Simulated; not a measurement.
# TiRb2F6, PBE +U: a self-consistent calculation at fixed positions

Program: an electronic-structure code (development build), plane waves with its own PAW datasets. The cell is a known structure type with other elements put in, then strained and with its atoms displaced. It was generated, and needn't be a real material.

## Input

Lengths are in Å, energies in eV and positions fractional. Keys for the starting density, mixing and convergence are left out.

```yaml
crystal:
  lattice:
    - [6.075781, 0.096973, 0.013484]
    - [-2.953909, 5.216258, 0.05486]
    - [0.01086, 0.05729, 5.048106]
  atoms:
    - { symbol: Ti, position: [0.034551, 0.025963, 0.994954] }
    - { symbol: Rb, position: [0.671122, 0.348217, 0.292627] }
    - { symbol: Rb, position: [0.324376, 0.673013, 0.716268] }
    - { symbol: F, position: [0.160293, 0.882272, 0.199725] }
    - { symbol: F, position: [0.140281, 0.301736, 0.200143] }
    - { symbol: F, position: [0.696893, 0.874865, 0.21662] }
    - { symbol: F, position: [0.858954, 0.162363, 0.792792] }
    - { symbol: F, position: [0.28496, 0.14662, 0.762534] }
    - { symbol: F, position: [0.850695, 0.707459, 0.769623] }
kpoints:
  mp_grid: { grid: [4, 4, 4], shift: [0.5, 0.0, 0.5] }
magnetization:
  spin_polarized: true
scf:
  occupations: { method: fermi_dirac }
hamiltonian:
  pseudopotentials: { kind: paw }
  xc: pbe
  hubbard:
    projectors: all-electron-ortho-atomic
    sites: [{ species: Ti, l: d, u_eff: 1.59 }]
basis:
  ecutwfc: 420
```

## Result

- Free energy: -13895.1939 eV per cell, -1543.9104 eV per atom (its zero depends on the PAW datasets)
- Energy extrapolated to zero smearing: -13895.1939 eV per cell
- Valence electrons: 72
- k-points at the start of the run: 32
- Spin: collinear, with every site's spin moment under 0.01 μB

Electrons near each atom are the smooth valence density's integral over a sphere (radii in Å: Ti 1.40, Rb 1.40, F 0.96). The spheres may overlap, only waves up to 11 Å⁻¹ are summed, and the values aren't ionic charges.

| Atom | Electrons |
|---|---|
| Ti 1 | 12.65 |
| Rb 2 | 7.44 |
| Rb 3 | 7.44 |
| F 4 | 6.77 |
| F 5 | 6.74 |
| F 6 | 6.67 |
| F 7 | 6.71 |
| F 8 | 6.75 |
| F 9 | 6.68 |

Eigenvalues of the Hubbard occupation matrices (spin up; spin down):

- Ti 1 3d: 0.16 0.17 0.18 0.25 0.27; 0.16 0.17 0.18 0.25 0.27

Long-wave Fourier components of the smooth valence density, as its integral over the cell times exp(-iG·r), in electrons:

| h k l | d, Å | Re | Im |
|---|---|---|---|
| 1 0 0 | 5.334 | 15.3 | -2.33 |
| 0 1 0 | 5.262 | 15.6 | -2.63 |
| 1 -1 0 | 5.189 | 14.1 | 0.13 |
| 0 0 1 | 5.047 | 14.7 | 0.91 |
| 1 0 1 | 3.694 | 14.0 | -0.83 |
| 0 1 1 | 3.685 | 9.82 | -2.53 |
| 1 0 -1 | 3.639 | 10.2 | -3.99 |
| 1 -1 -1 | 3.633 | 10.8 | 0.79 |
| 1 -1 1 | 3.603 | 10.4 | 1.89 |
| 0 1 -1 | 3.601 | 13.6 | -1.05 |
| 1 1 0 | 3.080 | 5.65 | -5.25 |
| 2 -1 0 | 3.037 | 5.58 | -2.27 |
| 1 -2 0 | 2.997 | 5.81 | 1.02 |
| 2 0 0 | 2.667 | -12.6 | -3.61 |

This state isn't known to be the ground state.
